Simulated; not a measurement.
# Sc4Ga3, PBE: a self-consistent calculation at fixed positions

Program: an electronic-structure code (development build), plane waves with its own PAW datasets. The cell is a crystal's, with a point defect. It was generated, and needn't be a real material.

## Input

Lengths are in Å, energies in eV and positions fractional. Keys for the starting density, mixing and convergence are left out.

```yaml
crystal:
  lattice:
    - [4.001012, -0.005028, -0.017618]
    - [2.006884, -5.094875, -0.021883]
    - [0.034124, -0.019959, -7.77022]
  atoms:
    - { symbol: Sc, position: [0.203061, 0.734897, 0.412672] }
    - { symbol: Sc, position: [0.149396, 0.697995, 0.870441] }
    - { symbol: Sc, position: [0.840276, 0.321204, 0.110527] }
    - { symbol: Sc, position: [0.829576, 0.308665, 0.588134] }
    - { symbol: Ga, position: [0.33785, 0.163609, 0.348333] }
    - { symbol: Ga, position: [0.436606, 0.141533, 0.86287] }
    - { symbol: Ga, position: [0.590835, 0.844381, 0.133175] }
kpoints:
  mp_grid: { grid: [5, 4, 3], shift: [0.0, 0.0, 0.5] }
magnetization:
  spin_polarized: false
scf:
  occupations: { method: fermi_dirac }
  lower_state_search: "off"
hamiltonian:
  pseudopotentials: { kind: paw }
  xc: pbe
basis:
  ecutwfc: 420
```

## Result

- Free energy: -19894.0387 eV per cell, -2842.0055 eV per atom (its zero depends on the PAW datasets)
- Energy extrapolated to zero smearing: -19893.8916 eV per cell
- Valence electrons: 83
- k-points at the start of the run: 31
- Spin: not polarised

Electrons near each atom are the smooth valence density's integral over a sphere (radii in Å: Sc 1.40, Ga 1.40). The spheres may overlap, only waves up to 11 Å⁻¹ are summed, and the values aren't ionic charges.

| Atom | Electrons |
|---|---|
| Sc 1 | 9.44 |
| Sc 2 | 9.38 |
| Sc 3 | 9.52 |
| Sc 4 | 9.44 |
| Ga 5 | 12.31 |
| Ga 6 | 12.07 |
| Ga 7 | 12.27 |

Long-wave Fourier components of the smooth valence density, as its integral over the cell times exp(-iG·r), in electrons:

| h k l | d, Å | Re | Im |
|---|---|---|---|
| 0 0 1 | 7.770 | 6.59 | -8.87 |
| 0 1 0 | 5.092 | 8.60 | -8.18 |
| 0 1 1 | 4.269 | 7.20 | 0.51 |
| 0 1 -1 | 4.249 | 0.43 | 9.66 |
| 0 0 2 | 3.885 | 1.77 | 9.76 |
| 1 1 0 | 3.727 | -8.62 | -2.26 |
| 1 0 0 | 3.721 | -9.16 | -7.44 |
| 1 1 1 | 3.374 | -19.6 | 9.50 |
| 1 0 1 | 3.364 | -5.99 | 11.7 |
| 1 0 -1 | 3.348 | -8.27 | 2.43 |
| 1 1 -1 | 3.347 | 0.49 | -5.51 |
| 0 1 2 | 3.096 | -5.27 | 9.11 |
| 0 1 -2 | 3.081 | -4.16 | -5.64 |
| 1 1 2 | 2.703 | -13.5 | -8.26 |

This state isn't known to be the ground state.
